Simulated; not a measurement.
# Bi2CO4, PBE: a self-consistent calculation at fixed positions

Program: an electronic-structure code (development build), plane waves with its own PAW datasets. The cell is a crystal's, with a point defect. It was generated, and needn't be a real material.

## Input

Lengths are in Å, energies in eV and positions fractional. Keys for the starting density, mixing and convergence are left out.

```yaml
crystal:
  lattice:
    - [0.004004, 3.861336, -0.001665]
    - [3.873542, 0.004007, -0.001391]
    - [1.941234, 1.93562, -6.837749]
  atoms:
    - { symbol: Bi, position: [0.013164, 0.993969, 0.989749] }
    - { symbol: Bi, position: [0.707434, 0.679087, 0.632326] }
    - { symbol: C, position: [0.324767, 0.313837, 0.322277] }
    - { symbol: O, position: [0.642068, 0.098548, 0.76955] }
    - { symbol: O, position: [0.139627, 0.590358, 0.792163] }
    - { symbol: O, position: [0.613598, 0.289697, 0.388464] }
    - { symbol: O, position: [0.031844, 0.341742, 0.376399] }
kpoints:
  mp_grid: { grid: [5, 5, 3], shift: [0.0, 0.0, 0.5] }
magnetization:
  spin_polarized: false
scf:
  occupations: { method: cold, width: 0.1648 }
  lower_state_search: "off"
hamiltonian:
  pseudopotentials: { kind: paw }
  xc: pbe
basis:
  ecutwfc: 420
```

## Result

- Free energy: -27304.3122 eV per cell, -3900.6160 eV per atom (its zero depends on the PAW datasets)
- Energy extrapolated to zero smearing: -27304.3167 eV per cell
- Valence electrons: 58
- k-points at the start of the run: 38
- Spin: not polarised

Electrons near each atom are the smooth valence density's integral over a sphere (radii in Å: Bi 1.40, C 1.06, O 0.95). The spheres may overlap, only waves up to 11 Å⁻¹ are summed, and the values aren't ionic charges.

| Atom | Electrons |
|---|---|
| Bi 1 | 12.59 |
| Bi 2 | 12.89 |
| C 3 | 5.73 |
| O 4 | 5.72 |
| O 5 | 5.69 |
| O 6 | 5.95 |
| O 7 | 6.30 |

Long-wave Fourier components of the smooth valence density, as its integral over the cell times exp(-iG·r), in electrons:

| h k l | d, Å | Re | Im |
|---|---|---|---|
| 0 0 1 | 6.836 | -3.51 | 10.7 |
| 0 1 1 | 3.728 | 0.71 | 3.70 |
| 0 1 0 | 3.726 | 0.36 | -2.65 |
| 1 0 1 | 3.717 | 3.85 | -9.39 |
| 1 0 0 | 3.715 | 6.72 | 8.39 |
| 0 0 2 | 3.418 | -1.39 | 7.05 |
| 0 1 2 | 2.953 | 23.5 | -0.20 |
| 0 1 -1 | 2.950 | 24.3 | 1.43 |
| 1 0 2 | 2.947 | 16.0 | 4.03 |
| 1 0 -1 | 2.945 | 15.3 | -6.00 |
| 1 1 1 | 2.737 | 6.57 | 0.77 |
| 1 -1 0 | 2.732 | 4.45 | 0.26 |
| 1 1 2 | 2.542 | 1.02 | -2.76 |
| 1 1 0 | 2.540 | 0.03 | 4.30 |

This state isn't known to be the ground state.
